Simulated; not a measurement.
# S4Li2Cr2, a composed functional: a self-consistent calculation at fixed positions

Program: an electronic-structure code (development build), plane waves with its own PAW datasets. The cell is a known structure type with other elements put in, at an estimated volume. It was generated, and needn't be a real material.

## Input

Lengths are in Å, energies in eV and positions fractional. Keys for the starting density, mixing and convergence are left out.

```yaml
crystal:
  lattice:
    - [1.61175166, 2.79163484, 0.0]
    - [-1.61175166, 2.79163484, 0.0]
    - [0.0, 0.0, 12.48369542]
  atoms:
    - { symbol: S, position: [0.3333, 0.3334, 0.128] }
    - { symbol: S, position: [0.6666, 0.6667, 0.628] }
    - { symbol: S, position: [0.3333, 0.3334, 0.372] }
    - { symbol: S, position: [0.6667, 0.6667, 0.872] }
    - { symbol: Li, position: [0.0, 0.0, 0.0] }
    - { symbol: Li, position: [0.0, 0.0, 0.5] }
    - { symbol: Cr, position: [0.0, 0.0, 0.25] }
    - { symbol: Cr, position: [0.0, 0.0, 0.75] }
kpoints:
  mp_grid: { grid: [6, 6, 2], shift: [0.0, 0.0, 0.0] }
magnetization:
  spin_polarized: false
scf:
  occupations: { method: methfessel_paxton, width: 0.0111 }
  lower_state_search: "off"
hamiltonian:
  pseudopotentials: { kind: paw }
  xc: { exchange: { rpbe: 0.27, pbe: 0.73 }, correlation: lda }
basis:
  ecutwfc: 420
```

## Result

- Free energy: -10907.5632 eV per cell, -1363.4454 eV per atom (its zero depends on the PAW datasets)
- Energy extrapolated to zero smearing: -10907.5631 eV per cell
- Valence electrons: 58
- k-points at the start of the run: 26
- Spin: not polarised

Electrons near each atom are the smooth valence density's integral over a sphere (radii in Å: S 1.32, Li 1.40, Cr 1.40). The spheres may overlap, only waves up to 11 Å⁻¹ are summed, and the values aren't ionic charges.

| Atom | Electrons |
|---|---|
| S 1 | 5.52 |
| S 2 | 5.52 |
| S 3 | 5.52 |
| S 4 | 5.52 |
| Li 5 | 3.07 |
| Li 6 | 3.07 |
| Cr 7 | 13.54 |
| Cr 8 | 13.54 |

Long-wave Fourier components of the smooth valence density, as the integral over the cell of the density times exp(-iG·r), in electrons:

| h k l | d, Å | Re | Im |
|---|---|---|---|
| 0 0 2 | 6.242 | -20.7 | 0.00 |
| 0 0 4 | 3.121 | 11.7 | 0.00 |
| 0 1 0 | 2.792 | 16.8 | 0.00 |
| 1 0 0 | 2.792 | 16.8 | 0.00 |
| 1 1 0 | 2.792 | 16.8 | 0.00 |
| 0 1 1 | 2.724 | -5.60 | 0.00 |
| 0 1 -1 | 2.724 | 5.60 | 0.00 |
| 1 0 1 | 2.724 | -5.60 | 0.00 |
| 1 0 -1 | 2.724 | 5.60 | 0.00 |
| 1 1 1 | 2.724 | 5.60 | 0.00 |
| 1 1 -1 | 2.724 | -5.60 | 0.00 |
| 0 1 2 | 2.548 | -13.1 | 0.00 |
| 0 1 -2 | 2.548 | -13.1 | 0.00 |
| 1 0 2 | 2.548 | -13.1 | 0.00 |

This state isn't known to be the ground state. Spin polarisation was switched off, and a magnetic state may lie much lower.
